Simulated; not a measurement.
# Ga2Y2Au2, PBE: a self-consistent calculation at fixed positions

Program: an electronic-structure code (development build), plane waves with its own PAW datasets. The cell is a known structure type with other elements put in, at an estimated volume. It was generated, and needn't be a real material.

## Input

Lengths are in Å, energies in eV and positions fractional. Keys for the starting density, mixing and convergence are left out.

```yaml
crystal:
  lattice:
    - [4.357684, 0.0, 0.0]
    - [-2.178842, 3.773868, 0.0]
    - [0.0, 0.0, 7.66863]
  atoms:
    - { symbol: Ga, position: [0.3333, 0.6667, 0.775] }
    - { symbol: Ga, position: [0.6666, 0.3333, 0.275] }
    - { symbol: "Y", position: [0.0, 0.0, 0.0] }
    - { symbol: "Y", position: [0.0, 0.0, 0.5] }
    - { symbol: Au, position: [0.3333, 0.6667, 0.234] }
    - { symbol: Au, position: [0.6666, 0.3333, 0.734] }
kpoints:
  mp_grid: { grid: [5, 5, 3], shift: [0.0, 0.0, 0.0] }
magnetization:
  spin_polarized: false
scf:
  occupations: { method: fermi_dirac }
  lower_state_search: "off"
hamiltonian:
  pseudopotentials: { kind: paw }
  xc: pbe
basis:
  ecutwfc: 420
```

## Result

- Free energy: -41566.7084 eV per cell, -6927.7847 eV per atom (its zero depends on the PAW datasets)
- Energy extrapolated to zero smearing: -41566.6302 eV per cell
- Valence electrons: 86
- k-points at the start of the run: 24
- Spin: not polarised

Electrons near each atom are the smooth valence density's integral over a sphere (radii in Å: Ga 1.40, Y 1.40, Au 1.40). The spheres may overlap, only waves up to 11 Å⁻¹ are summed, and the values aren't ionic charges.

| Atom | Electrons |
|---|---|
| Ga 1 | 12.30 |
| Ga 2 | 12.30 |
| Y 3 | 8.82 |
| Y 4 | 8.82 |
| Au 5 | 18.05 |
| Au 6 | 18.05 |

Long-wave Fourier components of the smooth valence density, as its integral over the cell times exp(-iG·r), in electrons:

| h k l | d, Å | Re | Im |
|---|---|---|---|
| 0 0 2 | 3.834 | -33.6 | 0.76 |
| 0 1 0 | 3.774 | -10.9 | 0.00 |
| 1 0 0 | 3.774 | -10.9 | -0.01 |
| 1 -1 0 | 3.774 | -10.9 | -0.01 |
| 0 1 1 | 3.386 | 5.68 | 4.90 |
| 0 1 -1 | 3.386 | -5.68 | 4.90 |
| 1 0 1 | 3.386 | -5.68 | -4.90 |
| 1 0 -1 | 3.386 | 5.68 | -4.90 |
| 1 -1 1 | 3.386 | 5.68 | 4.90 |
| 1 -1 -1 | 3.386 | -5.68 | 4.90 |
| 0 1 2 | 2.690 | 27.4 | -0.56 |
| 0 1 -2 | 2.690 | 27.4 | 0.56 |
| 1 0 2 | 2.690 | 27.4 | -0.56 |
| 1 0 -2 | 2.690 | 27.4 | 0.57 |

This state isn't known to be the ground state.
